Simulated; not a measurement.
# Cs2SbAgCl6, a composed functional: a self-consistent calculation at fixed positions

Program: an electronic-structure code (development build), plane waves with its own PAW datasets. The cell is disordered. It was generated, and needn't be a real material.

## Input

Lengths are in Å, energies in eV and positions fractional. Keys for the starting density, mixing and convergence are left out.

```yaml
crystal:
  lattice:
    - [6.083794, -0.712329, 0.10019]
    - [0.347071, 7.210658, -0.893032]
    - [-1.07171, 1.004367, 7.539448]
  atoms:
    - { symbol: Cs, position: [0.4722, 0.963475, 0.16135] }
    - { symbol: Cs, position: [0.227151, 0.28714, 0.678163] }
    - { symbol: Sb, position: [0.870678, 0.633105, 0.020139] }
    - { symbol: Ag, position: [0.668217, 0.94516, 0.647353] }
    - { symbol: Cl, position: [0.730088, 0.555743, 0.658551] }
    - { symbol: Cl, position: [0.575966, 0.409899, 0.354205] }
    - { symbol: Cl, position: [0.093639, 0.317099, 0.152104] }
    - { symbol: Cl, position: [0.943467, 0.022935, 0.967064] }
    - { symbol: Cl, position: [0.24682, 0.776458, 0.717406] }
    - { symbol: Cl, position: [0.147448, 0.61716, 0.346307] }
kpoints:
  mp_grid: { grid: [3, 3, 3], shift: [0.0, 0.0, 0.5] }
magnetization:
  spin_polarized: false
scf:
  occupations: { method: gaussian, width: 0.1734 }
  lower_state_search: "off"
hamiltonian:
  pseudopotentials: { kind: paw }
  xc: { exchange: { b88: 0.58, slater: 0.42 }, correlation: vwn5 }
basis:
  ecutwfc: 420
```

## Result

- Free energy: -31820.3883 eV per cell, -3182.0388 eV per atom (its zero depends on the PAW datasets)
- Energy extrapolated to zero smearing: -31820.3413 eV per cell
- Valence electrons: 94
- k-points at the start of the run: 14
- Spin: not polarised

Electrons near each atom are the smooth valence density's integral over a sphere (radii in Å: Cs 1.40, Sb 1.40, Ag 1.40, Cl 1.28). The spheres may overlap, only waves up to 11 Å⁻¹ are summed, and the values aren't ionic charges.

| Atom | Electrons |
|---|---|
| Cs 1 | 6.69 |
| Cs 2 | 6.68 |
| Sb 3 | 12.70 |
| Ag 4 | 17.76 |
| Cl 5 | 6.12 |
| Cl 6 | 6.14 |
| Cl 7 | 6.13 |
| Cl 8 | 6.15 |
| Cl 9 | 6.12 |
| Cl 10 | 6.12 |

Long-wave Fourier components of the smooth valence density, as its integral over the cell times exp(-iG·r), in electrons:

| h k l | d, Å | Re | Im |
|---|---|---|---|
| 0 0 1 | 7.608 | 0.94 | 10.1 |
| 0 1 0 | 7.256 | 1.52 | 13.1 |
| 1 0 0 | 6.053 | 3.04 | 12.9 |
| 0 1 -1 | 5.270 | 6.17 | -11.4 |
| 0 1 1 | 5.232 | -8.82 | 16.5 |
| 1 0 -1 | 5.091 | 28.2 | 5.00 |
| 1 -1 0 | 4.817 | -2.02 | 4.76 |
| 1 1 0 | 4.495 | -22.6 | 6.94 |
| 1 0 1 | 4.447 | 8.56 | -2.76 |
| 1 -1 -1 | 4.278 | 13.0 | -16.1 |
| 1 1 -1 | 4.065 | -2.43 | -3.22 |
| 1 -1 1 | 3.890 | -5.46 | -5.27 |
| 0 0 2 | 3.804 | -5.24 | -23.6 |
| 1 1 1 | 3.701 | -7.99 | -11.5 |

This state isn't known to be the ground state.
